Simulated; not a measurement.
# FeSc3C4, a composed functional: a self-consistent calculation at fixed positions

Program: an electronic-structure code (development build), plane waves with its own PAW datasets. The cell is strained, with displaced atoms. It was generated, and needn't be a real material.

## Input

Lengths are in Å, energies in eV and positions fractional. Keys for the starting density, mixing and convergence are left out.

```yaml
crystal:
  lattice:
    - [0.002765, 4.484718, -0.015901]
    - [3.464262, 0.002126, -0.00379]
    - [1.740317, 2.265369, -6.211943]
  atoms:
    - { symbol: Fe, position: [0.9989, 0.486975, 0.007421] }
    - { symbol: Sc, position: [0.470168, 0.999032, 0.026056] }
    - { symbol: Sc, position: [0.833116, 0.779081, 0.401382] }
    - { symbol: Sc, position: [0.18739, 0.179869, 0.642819] }
    - { symbol: C, position: [0.460012, 0.645589, 0.752997] }
    - { symbol: C, position: [0.764761, 0.680835, 0.75953] }
    - { symbol: C, position: [0.526527, 0.403918, 0.252011] }
    - { symbol: C, position: [0.242701, 0.370353, 0.24147] }
kpoints:
  mp_grid: { grid: [4, 5, 3], shift: [0.5, 0.5, 0.0] }
magnetization:
  spin_polarized: false
scf:
  occupations: { method: methfessel_paxton, width: 0.1033 }
  lower_state_search: "off"
hamiltonian:
  pseudopotentials: { kind: paw }
  xc: { exchange: r2scan, correlation: pbesol }
basis:
  ecutwfc: 500
```

## Result

- Free energy: -11935.0284 eV per cell, -1491.8786 eV per atom (its zero depends on the PAW datasets)
- Energy extrapolated to zero smearing: -11935.0280 eV per cell
- Valence electrons: 65
- k-points at the start of the run: 30
- Spin: not polarised

Electrons near each atom are the smooth valence density's integral over a sphere (radii in Å: Fe 1.40, Sc 1.40, C 1.06). The spheres may overlap, only waves up to 11 Å⁻¹ are summed, and the values aren't ionic charges.

| Atom | Electrons |
|---|---|
| Fe 1 | 15.91 |
| Sc 2 | 9.89 |
| Sc 3 | 9.65 |
| Sc 4 | 9.66 |
| C 5 | 4.21 |
| C 6 | 4.18 |
| C 7 | 4.32 |
| C 8 | 4.41 |

Long-wave Fourier components of the smooth valence density, as its integral over the cell times exp(-iG·r), in electrons:

| h k l | d, Å | Re | Im |
|---|---|---|---|
| 0 0 1 | 6.202 | 10.9 | -0.33 |
| 1 0 1 | 4.227 | 5.27 | -1.50 |
| 1 0 0 | 4.208 | 7.09 | -2.12 |
| 0 1 1 | 3.338 | -7.47 | -0.17 |
| 0 1 0 | 3.335 | -7.69 | 0.67 |
| 0 0 2 | 3.101 | 8.72 | -3.26 |
| 1 0 2 | 3.051 | -1.54 | 3.77 |
| 1 0 -1 | 3.029 | -2.60 | -2.69 |
| 1 1 1 | 2.743 | -0.86 | -2.11 |
| 1 -1 0 | 2.740 | 0.69 | -1.47 |
| 0 1 2 | 2.658 | -10.6 | -1.06 |
| 0 1 -1 | 2.652 | -8.21 | -4.02 |
| 1 1 2 | 2.514 | -22.9 | 2.19 |
| 1 -1 1 | 2.509 | -24.4 | 3.73 |

This state isn't known to be the ground state.
